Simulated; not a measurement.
# Ba4Cu4P4F4, PBE +U: a self-consistent calculation at fixed positions

Program: an electronic-structure code (development build), plane waves with its own PAW datasets. The cell is a known structure type with other elements put in, at an estimated volume. It was generated, and needn't be a real material.

## Input

Lengths are in Å, energies in eV and positions fractional. Keys for the starting density, mixing and convergence are left out.

```yaml
crystal:
  lattice:
    - [4.18950194, 4.18950194, 0.0]
    - [4.18950194, -4.18950194, 0.0]
    - [0.0, 0.0, 9.52726866]
  atoms:
    - { symbol: Ba, position: [0.25, 0.0, 0.33343] }
    - { symbol: Ba, position: [0.75, 0.5, 0.33343] }
    - { symbol: Ba, position: [0.25, 0.5, 0.66657] }
    - { symbol: Ba, position: [0.75, 0.0, 0.66657] }
    - { symbol: Cu, position: [0.0, 0.25, 0.0] }
    - { symbol: Cu, position: [0.5, 0.75, 0.0] }
    - { symbol: Cu, position: [0.0, 0.75, 0.0] }
    - { symbol: Cu, position: [0.5, 0.25, 0.0] }
    - { symbol: P, position: [0.25, 0.5, 0.1444] }
    - { symbol: P, position: [0.75, 0.0, 0.1444] }
    - { symbol: P, position: [0.25, 0.0, 0.8556] }
    - { symbol: P, position: [0.75, 0.5, 0.8556] }
    - { symbol: F, position: [0.0, 0.25, 0.5] }
    - { symbol: F, position: [0.5, 0.75, 0.5] }
    - { symbol: F, position: [0.0, 0.75, 0.5] }
    - { symbol: F, position: [0.5, 0.25, 0.5] }
kpoints:
  mp_grid: { grid: [3, 3, 2], shift: [0.5, 0.5, 0.0] }
magnetization:
  spin_polarized: false
scf:
  occupations: { method: fermi_dirac }
hamiltonian:
  pseudopotentials: { kind: paw }
  xc: pbe
  hubbard:
    projectors: all-electron-ortho-atomic
    sites: [{ species: Cu, l: d, u_eff: 1.95 }]
basis:
  ecutwfc: 420
```

## Result

- Free energy: -56570.5183 eV per cell, -3535.6574 eV per atom (its zero depends on the PAW datasets)
- Energy extrapolated to zero smearing: -56570.3177 eV per cell
- Valence electrons: 164
- k-points at the start of the run: 6
- Spin: not polarised

Electrons near each atom are the smooth valence density's integral over a sphere (radii in Å: Ba 1.40, Cu 1.40, P 1.39, F 0.96). The spheres may overlap, only waves up to 11 Å⁻¹ are summed, and the values aren't ionic charges.

| Atom | Electrons |
|---|---|
| Ba 1 | 7.38 |
| Ba 2 | 7.38 |
| Ba 3 | 7.38 |
| Ba 4 | 7.38 |
| Cu 5 | 18.47 |
| Cu 6 | 18.47 |
| Cu 7 | 18.47 |
| Cu 8 | 18.47 |
| P 9 | 4.43 |
| P 10 | 4.43 |
| P 11 | 4.43 |
| P 12 | 4.43 |
| F 13 | 6.71 |
| F 14 | 6.71 |
| F 15 | 6.71 |
| F 16 | 6.71 |

Eigenvalues of the Hubbard occupation matrices (for one spin):

- Cu 5 3d: 0.96 0.96 0.96 0.99 0.99
- Cu 6 3d: 0.96 0.96 0.96 0.99 0.99
- Cu 7 3d: 0.96 0.96 0.96 0.99 0.99
- Cu 8 3d: 0.96 0.96 0.96 0.99 0.99

Long-wave Fourier components of the smooth valence density, as its integral over the cell times exp(-iG·r), in electrons:

| h k l | d, Å | Re | Im |
|---|---|---|---|
| 0 0 1 | 9.527 | 40.0 | 0.00 |
| 0 0 2 | 4.764 | 77.6 | 0.00 |
| 1 1 1 | 3.835 | -8.56 | 0.00 |
| 1 1 -1 | 3.835 | 8.56 | 0.00 |
| 1 -1 1 | 3.835 | -8.56 | 0.00 |
| 1 -1 -1 | 3.835 | 8.56 | 0.00 |
| 0 0 3 | 3.176 | 44.5 | 0.00 |
| 1 1 2 | 3.146 | 20.5 | 0.00 |
| 1 1 -2 | 3.146 | -20.5 | 0.00 |
| 1 -1 2 | 3.146 | 20.5 | 0.00 |
| 1 -1 -2 | 3.146 | -20.5 | 0.00 |
| 0 2 0 | 2.962 | -59.5 | 0.00 |
| 2 0 0 | 2.962 | 59.5 | 0.00 |
| 0 2 1 | 2.829 | -37.6 | 0.00 |

This state isn't known to be the ground state.
